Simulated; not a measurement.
# BiGe4O9, r2SCAN: a self-consistent calculation at fixed positions

Program: an electronic-structure code (development build), plane waves with its own PAW datasets. The cell is a known structure type with other elements put in, then strained and with its atoms displaced. It was generated, and needn't be a real material.

## Input

Lengths are in Å, energies in eV and positions fractional. Keys for the starting density, mixing and convergence are left out.

```yaml
crystal:
  lattice:
    - [3.759072, 5.955137, -0.03504]
    - [3.74938, -5.948933, -0.004029]
    - [5.529085, 0.015934, -4.325915]
  atoms:
    - { symbol: Bi, position: [0.980288, 0.995616, 0.006024] }
    - { symbol: Ge, position: [0.283829, 0.683601, 0.009919] }
    - { symbol: O, position: [0.866886, 0.71971, 0.49882] }
    - { symbol: O, position: [0.286848, 0.170518, 0.456095] }
    - { symbol: Ge, position: [0.62015, 0.189425, 0.297791] }
    - { symbol: Ge, position: [0.806605, 0.392707, 0.676259] }
    - { symbol: O, position: [0.749067, 0.254893, 0.980929] }
    - { symbol: Ge, position: [0.964281, 0.994256, 0.523154] }
    - { symbol: O, position: [0.131404, 0.296865, 0.163594] }
    - { symbol: O, position: [0.690326, 0.841318, 0.853885] }
    - { symbol: O, position: [0.433568, 0.077421, 0.852729] }
    - { symbol: O, position: [0.919558, 0.555924, 0.168255] }
    - { symbol: O, position: [0.454714, 0.829024, 0.660796] }
    - { symbol: O, position: [0.120101, 0.514367, 0.374164] }
kpoints:
  mp_grid: { grid: [4, 4, 4], shift: [0.5, 0.0, 0.5] }
magnetization:
  spin_polarized: false
scf:
  occupations: { method: fermi_dirac }
  lower_state_search: "off"
hamiltonian:
  pseudopotentials: { kind: paw }
  xc: r2scan
basis:
  ecutwfc: 500
```

## Result

- Free energy: -34735.7666 eV per cell, -2481.1262 eV per atom (its zero depends on the PAW datasets)
- Energy extrapolated to zero smearing: -34735.7137 eV per cell
- Valence electrons: 125
- k-points at the start of the run: 32
- Spin: not polarised

Electrons near each atom are the smooth valence density's integral over a sphere (radii in Å: Bi 1.40, Ge 1.40, O 0.95). The spheres may overlap, only waves up to 11 Å⁻¹ are summed, and the values aren't ionic charges.

| Atom | Electrons |
|---|---|
| Bi 1 | 12.35 |
| Ge 2 | 15.01 |
| O 3 | 5.76 |
| O 4 | 5.71 |
| Ge 5 | 13.62 |
| Ge 6 | 14.85 |
| O 7 | 5.90 |
| Ge 8 | 15.22 |
| O 9 | 5.78 |
| O 10 | 5.89 |
| O 11 | 5.75 |
| O 12 | 5.75 |
| O 13 | 5.81 |
| O 14 | 5.91 |

Long-wave Fourier components of the smooth valence density, as its integral over the cell times exp(-iG·r), in electrons:

| h k l | d, Å | Re | Im |
|---|---|---|---|
| 1 -1 0 | 5.952 | -14.7 | -0.96 |
| 1 0 1 | 5.936 | -14.5 | -16.3 |
| 0 1 1 | 5.917 | -12.1 | 14.7 |
| 0 0 1 | 4.297 | 2.18 | -0.97 |
| 0 1 0 | 4.292 | 12.0 | -7.22 |
| 1 0 0 | 4.283 | 16.9 | 11.1 |
| 1 -1 1 | 3.493 | -10.4 | 13.2 |
| 1 -1 -1 | 3.475 | -9.04 | 10.5 |
| 1 1 1 | 3.463 | 32.4 | 3.57 |
| 2 -1 1 | 3.437 | 3.57 | 0.27 |
| 1 -2 -1 | 3.426 | 4.63 | -9.11 |
| 1 1 2 | 3.417 | 4.04 | -1.85 |
| 1 -2 0 | 3.008 | 41.7 | -6.51 |
| 1 0 2 | 3.007 | 23.1 | -26.7 |

This state isn't known to be the ground state.
